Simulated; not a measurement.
# AgF12Ge2, a composed functional: a self-consistent calculation at fixed positions

Program: an electronic-structure code (development build), plane waves with its own PAW datasets. The cell is a crystal's, with a point defect. It was generated, and needn't be a real material.

## Input

Lengths are in Å, energies in eV and positions fractional. Keys for the starting density, mixing and convergence are left out.

```yaml
crystal:
  lattice:
    - [4.990552, -0.000951, -0.022198]
    - [2.182319, 4.787161, -0.019446]
    - [0.107031, 2.205174, 8.117961]
  atoms:
    - { symbol: Ag, position: [0.478201, 0.477898, 0.520338] }
    - { symbol: F, position: [0.751996, 0.989203, 0.250908] }
    - { symbol: Ge, position: [0.3096, 0.000258, 0.739457] }
    - { symbol: F, position: [0.328441, 0.237983, 0.197134] }
    - { symbol: F, position: [0.652339, 0.780681, 0.776098] }
    - { symbol: F, position: [0.76693, 0.219962, 0.390442] }
    - { symbol: F, position: [0.240406, 0.779012, 0.595731] }
    - { symbol: F, position: [0.697179, 0.746941, 0.121013] }
    - { symbol: F, position: [0.334682, 0.185176, 0.866458] }
    - { symbol: F, position: [0.703317, 0.251563, 0.073646] }
    - { symbol: F, position: [0.241164, 0.705054, 0.940867] }
    - { symbol: F, position: [0.696426, 0.757304, 0.422986] }
    - { symbol: F, position: [0.334113, 0.204609, 0.551391] }
    - { symbol: Ge, position: [0.123425, 0.798946, 0.285767] }
    - { symbol: F, position: [0.883707, 0.235571, 0.701605] }
kpoints:
  mp_grid: { grid: [4, 4, 3], shift: [0.5, 0.0, 0.0] }
magnetization:
  spin_polarized: false
scf:
  occupations: { method: gaussian, width: 0.0174 }
  lower_state_search: "off"
hamiltonian:
  pseudopotentials: { kind: paw }
  xc:
    exchange: { pbe: { weight: 1.0, kappa: 1.004, mu: 0.1277 } }
    correlation: { pbe: { weight: 1.0, beta: 0.0707 } }
total_charge: -1
basis:
  ecutwfc: 420
```

## Result

- Free energy: -25583.7538 eV per cell, -1705.5836 eV per atom (its zero depends on the PAW datasets)
- Energy extrapolated to zero smearing: -25583.7538 eV per cell
- Valence electrons: 132
- k-points at the start of the run: 24
- Spin: not polarised

Electrons near each atom are the smooth valence density's integral over a sphere (radii in Å: Ag 1.40, F 0.96, Ge 1.40). The spheres may overlap, only waves up to 11 Å⁻¹ are summed, and the values aren't ionic charges.

| Atom | Electrons |
|---|---|
| Ag 1 | 18.99 |
| F 2 | 6.73 |
| Ge 3 | 15.96 |
| F 4 | 6.50 |
| F 5 | 6.87 |
| F 6 | 6.64 |
| F 7 | 6.83 |
| F 8 | 6.49 |
| F 9 | 6.81 |
| F 10 | 6.46 |
| F 11 | 6.57 |
| F 12 | 6.61 |
| F 13 | 6.91 |
| Ge 14 | 13.18 |
| F 15 | 6.69 |

Long-wave Fourier components of the smooth valence density, as its integral over the cell times exp(-iG·r), in electrons:

| h k l | d, Å | Re | Im |
|---|---|---|---|
| 0 0 1 | 8.123 | -21.2 | 0.93 |
| 0 1 0 | 4.623 | 12.6 | 3.24 |
| 0 1 1 | 4.560 | 16.1 | 4.07 |
| 1 0 0 | 4.517 | -24.1 | -9.79 |
| 1 1 0 | 4.261 | 13.1 | 2.60 |
| 1 0 -1 | 4.133 | -9.93 | 12.5 |
| 0 0 2 | 4.061 | -8.16 | -4.50 |
| 1 1 1 | 4.016 | 9.85 | -7.79 |
| 1 0 1 | 3.785 | 27.7 | -7.26 |
| 0 1 -1 | 3.632 | 3.25 | -1.66 |
| 1 1 -1 | 3.570 | -41.0 | 7.44 |
| 0 1 2 | 3.542 | -40.9 | -1.72 |
| 1 0 -2 | 3.188 | -16.3 | -3.28 |
| 1 1 2 | 3.174 | 12.7 | 7.20 |

This state isn't known to be the ground state.
